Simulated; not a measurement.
# I2Sb2Se4Mn2, r2SCAN: a self-consistent calculation at fixed positions

Program: an electronic-structure code (development build), plane waves with its own PAW datasets. The cell is strained, with displaced atoms. It was generated, and needn't be a real material.

## Input

Lengths are in Å, energies in eV and positions fractional. Keys for the starting density, mixing and convergence are left out.

```yaml
crystal:
  lattice:
    - [0.02891, 4.021682, -0.000882]
    - [6.633112, -1.963138, 0.000633]
    - [0.223278, 0.003813, -10.142241]
  atoms:
    - { symbol: I, position: [0.357967, 0.723361, 0.92016] }
    - { symbol: I, position: [0.635326, 0.278699, 0.081945] }
    - { symbol: Sb, position: [0.306122, 0.588776, 0.313416] }
    - { symbol: Sb, position: [0.702066, 0.416221, 0.686607] }
    - { symbol: Se, position: [0.078046, 0.14217, 0.742898] }
    - { symbol: Se, position: [0.926492, 0.861294, 0.263784] }
    - { symbol: Se, position: [0.362143, 0.721348, 0.557442] }
    - { symbol: Se, position: [0.646322, 0.278492, 0.442986] }
    - { symbol: Mn, position: [0.984745, 0.996676, 0.498634] }
    - { symbol: Mn, position: [0.008696, 0.00441, 0.998838] }
kpoints:
  mp_grid: { grid: [5, 3, 2], shift: [0.0, 0.5, 0.5] }
magnetization:
  spin_polarized: false
scf:
  occupations: { method: fermi_dirac }
  lower_state_search: "off"
hamiltonian:
  pseudopotentials: { kind: paw }
  xc: r2scan
basis:
  ecutwfc: 500
```

## Result

- Free energy: -57773.8817 eV per cell, -5777.3882 eV per atom (its zero depends on the PAW datasets)
- Energy extrapolated to zero smearing: -57773.6579 eV per cell
- Valence electrons: 158
- k-points at the start of the run: 15
- Spin: not polarised

Electrons near each atom are the smooth valence density's integral over a sphere (radii in Å: I 1.40, Sb 1.40, Se 1.40, Mn 1.40). The spheres may overlap, only waves up to 11 Å⁻¹ are summed, and the values aren't ionic charges.

| Atom | Electrons |
|---|---|
| I 1 | 15.09 |
| I 2 | 15.09 |
| Sb 3 | 12.90 |
| Sb 4 | 12.89 |
| Se 5 | 14.97 |
| Se 6 | 14.99 |
| Se 7 | 14.98 |
| Se 8 | 14.97 |
| Mn 9 | 14.03 |
| Mn 10 | 13.96 |

Long-wave Fourier components of the smooth valence density, as its integral over the cell times exp(-iG·r), in electrons:

| h k l | d, Å | Re | Im |
|---|---|---|---|
| 0 0 1 | 10.142 | -13.5 | -0.12 |
| 0 1 0 | 6.645 | 13.2 | 0.08 |
| 0 1 1 | 5.615 | 17.3 | -1.39 |
| 0 1 -1 | 5.503 | -2.54 | -0.78 |
| 0 0 2 | 5.071 | 17.2 | 1.32 |
| 0 1 2 | 4.075 | 0.23 | 1.65 |
| 0 1 -2 | 3.989 | 29.8 | -1.14 |
| 1 0 0 | 3.864 | 7.65 | 0.43 |
| 1 -1 0 | 3.834 | 10.0 | 0.55 |
| 1 0 1 | 3.619 | 11.0 | -2.36 |
| 1 0 -1 | 3.603 | -6.64 | -3.12 |
| 1 -1 -1 | 3.593 | 8.44 | -1.55 |
| 1 -1 1 | 3.579 | -4.59 | -1.81 |
| 0 0 3 | 3.381 | 12.4 | -0.32 |

This state isn't known to be the ground state.
